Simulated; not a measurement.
# Nb2Cl2O2H2, a composed functional: a self-consistent calculation at fixed positions

Program: an electronic-structure code (development build), plane waves with its own PAW datasets. The cell is a known structure type with other elements put in, then strained and with its atoms displaced. It was generated, and needn't be a real material.

## Input

Lengths are in Å, energies in eV and positions fractional. Keys for the starting density, mixing and convergence are left out.

```yaml
crystal:
  lattice:
    - [0.000102, 3.633739, 0.000179]
    - [4.928037, -1.816731, -0.000373]
    - [-1.924421, 1.816528, -5.832772]
  atoms:
    - { symbol: Nb, position: [0.172425, 0.092464, 0.759428] }
    - { symbol: Nb, position: [0.845809, 0.902872, 0.235433] }
    - { symbol: Cl, position: [0.434422, 0.676848, 0.81009] }
    - { symbol: Cl, position: [0.562752, 0.327287, 0.191834] }
    - { symbol: O, position: [0.20492, 0.808592, 0.417024] }
    - { symbol: O, position: [0.808541, 0.196628, 0.592414] }
    - { symbol: H, position: [0.115221, 0.619725, 0.409817] }
    - { symbol: H, position: [0.904508, 0.385212, 0.585887] }
kpoints:
  mp_grid: { grid: [3, 2, 2], shift: [0, 0, 0] }
magnetization:
  spin_polarized: false
scf:
  occupations: { method: fermi_dirac }
hamiltonian:
  pseudopotentials: { kind: paw }
  xc: { exchange: pbe, correlation: pbe, exx: { coeff: 0.111 } }
basis:
  ecutwfc: 420
```

## Result

The hybrid ran on the mesh above. Its free energy and density were then corrected to a 5×4×3 mesh, by adding the change that a PBE run showed between the two meshes.

- Free energy: -12431.5677 eV per cell, -1553.9460 eV per atom (its zero depends on the PAW datasets)
- Valence electrons: 54
- k-points at the start of the run: 8
- Spin: not polarised

Electrons near each atom are the smooth valence density's integral over a sphere (radii in Å: Nb 1.40, Cl 1.28, O 0.95, H 0.66). The spheres may overlap, only waves up to 11 Å⁻¹ are summed, and the values aren't ionic charges.

| Atom | Electrons |
|---|---|
| Nb 1 | 11.21 |
| Nb 2 | 11.15 |
| Cl 3 | 6.24 |
| Cl 4 | 6.24 |
| O 5 | 5.96 |
| O 6 | 5.93 |
| H 7 | 1.20 |
| H 8 | 1.13 |

Long-wave Fourier components of the smooth valence density, as its integral over the cell times exp(-iG·r), in electrons:

| h k l | d, Å | Re | Im |
|---|---|---|---|
| 0 0 1 | 5.833 | -5.01 | 0.26 |
| 0 1 0 | 4.680 | 13.7 | 0.26 |
| 0 1 -1 | 4.381 | -10.3 | -0.16 |
| 1 0 0 | 3.357 | 4.41 | -0.70 |
| 1 -1 1 | 3.357 | 4.20 | -0.73 |
| 0 1 1 | 3.194 | 4.35 | 0.33 |
| 1 -1 0 | 3.159 | 5.25 | -0.70 |
| 1 0 1 | 3.159 | 4.88 | 0.05 |
| 0 1 -2 | 2.920 | 3.49 | 0.55 |
| 0 0 2 | 2.917 | -13.5 | -0.58 |
| 1 0 -1 | 2.711 | -12.3 | 0.67 |
| 1 -1 2 | 2.711 | -12.9 | 0.23 |
| 0 2 -1 | 2.454 | -11.3 | -0.07 |
| 1 1 0 | 2.436 | 10.9 | -0.44 |

This state isn't known to be the ground state.
